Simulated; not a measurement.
# Pr2O2In2, PBE +U: a self-consistent calculation at fixed positions

Program: an electronic-structure code (development build), plane waves with its own PAW datasets. The cell is a known structure type with other elements put in, then strained and with its atoms displaced. It was generated, and needn't be a real material.

## Input

Lengths are in Å, energies in eV and positions fractional. Keys for the starting density, mixing and convergence are left out.

```yaml
crystal:
  lattice:
    - [3.977942, 0.002506, -0.00159]
    - [0.002506, 3.988655, 0.002298]
    - [-0.002684, 0.003879, 6.737098]
  atoms:
    - { symbol: Pr, position: [0.951535, 0.521683, 0.176128], spin: 2.0 }
    - { symbol: Pr, position: [0.512243, 0.966044, 0.856315], spin: 2.0 }
    - { symbol: O, position: [0.96223, 0.013485, 0.009025] }
    - { symbol: O, position: [0.512161, 0.51746, 0.012777] }
    - { symbol: In, position: [0.013201, 0.475596, 0.63115] }
    - { symbol: In, position: [0.491952, 0.97992, 0.384353] }
kpoints:
  mp_grid: { grid: [5, 5, 3], shift: [0.5, 0.0, 0.0] }
magnetization:
  spin_polarized: true
scf:
  occupations: { method: fermi_dirac }
hamiltonian:
  pseudopotentials: { kind: paw }
  xc: pbe
  hubbard:
    projectors: all-electron-ortho-atomic
    sites: [{ species: Pr, l: f, u_eff: 2.6 }]
    double_counting: amf
basis:
  ecutwfc: 420
```

## Result

- Free energy: -26206.7440 eV per cell, -4367.7907 eV per atom (its zero depends on the PAW datasets)
- Energy extrapolated to zero smearing: -26206.6944 eV per cell
- Valence electrons: 64
- k-points at the start of the run: 38
- Spin: collinear
- Total spin moment of the cell: about 3.9 μB

Electrons near each atom are the smooth valence density's integral over a sphere (radii in Å: Pr 1.40, O 0.95, In 1.40). The spheres may overlap, only waves up to 11 Å⁻¹ are summed, and the values aren't ionic charges. The spin moments are the program's own, from other spheres that don't overlap.

| Atom | Electrons | Spin moment, μB |
|---|---|---|
| Pr 1 | 10.84 | 1.72 |
| Pr 2 | 10.90 | 1.72 |
| O 3 | 5.79 | -0.01 |
| O 4 | 5.82 | -0.02 |
| In 5 | 11.58 | 0.01 |
| In 6 | 11.61 | 0.01 |

Long-wave Fourier components of the smooth valence density, as its integral over the cell times exp(-iG·r), in electrons:

| h k l | d, Å | Re | Im |
|---|---|---|---|
| 0 0 1 | 6.737 | 6.45 | -1.15 |
| 0 1 0 | 3.989 | -0.04 | 2.64 |
| 1 0 0 | 3.978 | -0.49 | 3.34 |
| 0 1 1 | 3.434 | 1.90 | 1.05 |
| 0 1 -1 | 3.430 | -0.83 | 1.96 |
| 1 0 -1 | 3.427 | -2.55 | 2.62 |
| 1 0 1 | 3.424 | 0.93 | 4.45 |
| 0 0 2 | 3.369 | 4.38 | -0.20 |
| 1 1 0 | 2.818 | -15.8 | -3.47 |
| 1 -1 0 | 2.815 | -15.2 | 2.99 |
| 1 1 1 | 2.600 | 11.8 | -0.27 |
| 1 1 -1 | 2.600 | 13.1 | 0.90 |
| 1 -1 -1 | 2.599 | 16.0 | 0.57 |
| 1 -1 1 | 2.596 | 9.05 | -0.67 |

This state isn't known to be the ground state. An open f shell has many self-consistent states, and a run often ends in a higher one.
